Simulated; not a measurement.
# TeCu2Na2O6, PBE: a self-consistent calculation at fixed positions

Program: an electronic-structure code (development build), plane waves with its own PAW datasets. The cell is strained, with displaced atoms. It was generated, and needn't be a real material.

## Input

Lengths are in Å, energies in eV and positions fractional. Keys for the starting density, mixing and convergence are left out.

```yaml
crystal:
  lattice:
    - [2.778555, 4.180619, 0.019713]
    - [2.803928, -4.197308, 0.07039]
    - [2.253019, 0.024761, -5.336482]
  atoms:
    - { symbol: Te, position: [0.994516, 0.987373, 0.994981] }
    - { symbol: Cu, position: [0.66784, 0.33696, 0.992685] }
    - { symbol: Cu, position: [0.334906, 0.673864, 0.997239] }
    - { symbol: Na, position: [0.181607, 0.807152, 0.494884] }
    - { symbol: Na, position: [0.817226, 0.178463, 0.510325] }
    - { symbol: O, position: [0.361546, 0.024131, 0.788217] }
    - { symbol: O, position: [0.980467, 0.653919, 0.208584] }
    - { symbol: O, position: [0.657713, 0.971401, 0.212407] }
    - { symbol: O, position: [0.023113, 0.337076, 0.796496] }
    - { symbol: O, position: [0.752411, 0.751447, 0.839898] }
    - { symbol: O, position: [0.242566, 0.247194, 0.164724] }
kpoints:
  mp_grid: { grid: [4, 4, 4], shift: [0.0, 0.0, 0.0] }
magnetization:
  spin_polarized: false
scf:
  occupations: { method: fermi_dirac }
  lower_state_search: "off"
hamiltonian:
  pseudopotentials: { kind: paw }
  xc: pbe
basis:
  ecutwfc: 420
```

## Result

- Free energy: -26603.3337 eV per cell, -2418.4849 eV per atom (its zero depends on the PAW datasets)
- Energy extrapolated to zero smearing: -26603.2585 eV per cell
- Valence electrons: 108
- k-points at the start of the run: 36
- Spin: not polarised

Electrons near each atom are the smooth valence density's integral over a sphere (radii in Å: Te 1.40, Cu 1.40, Na 1.40, O 0.95). The spheres may overlap, only waves up to 11 Å⁻¹ are summed, and the values aren't ionic charges.

| Atom | Electrons |
|---|---|
| Te 1 | 15.99 |
| Cu 2 | 19.19 |
| Cu 3 | 19.38 |
| Na 4 | 8.52 |
| Na 5 | 8.55 |
| O 6 | 5.80 |
| O 7 | 5.82 |
| O 8 | 5.80 |
| O 9 | 5.83 |
| O 10 | 5.84 |
| O 11 | 5.73 |

Long-wave Fourier components of the smooth valence density, as its integral over the cell times exp(-iG·r), in electrons:

| h k l | d, Å | Re | Im |
|---|---|---|---|
| 0 0 1 | 5.372 | 42.8 | 1.57 |
| 0 1 0 | 4.424 | 6.42 | 1.69 |
| 1 0 0 | 4.385 | 6.01 | 0.83 |
| 1 -1 0 | 4.189 | -14.0 | 0.16 |
| 1 0 1 | 4.108 | -9.93 | -0.08 |
| 0 1 1 | 4.104 | -7.15 | 1.33 |
| 1 -1 1 | 3.322 | 6.64 | -1.57 |
| 1 -1 -1 | 3.284 | 6.63 | -0.28 |
| 0 1 -1 | 2.987 | -11.5 | 0.82 |
| 1 0 -1 | 2.961 | -9.12 | 1.21 |
| 1 1 1 | 2.773 | 27.6 | 0.28 |
| 1 0 2 | 2.714 | -6.32 | -0.26 |
| 0 1 2 | 2.702 | -7.31 | 0.94 |
| 0 0 2 | 2.686 | 30.0 | 2.22 |

This state isn't known to be the ground state.
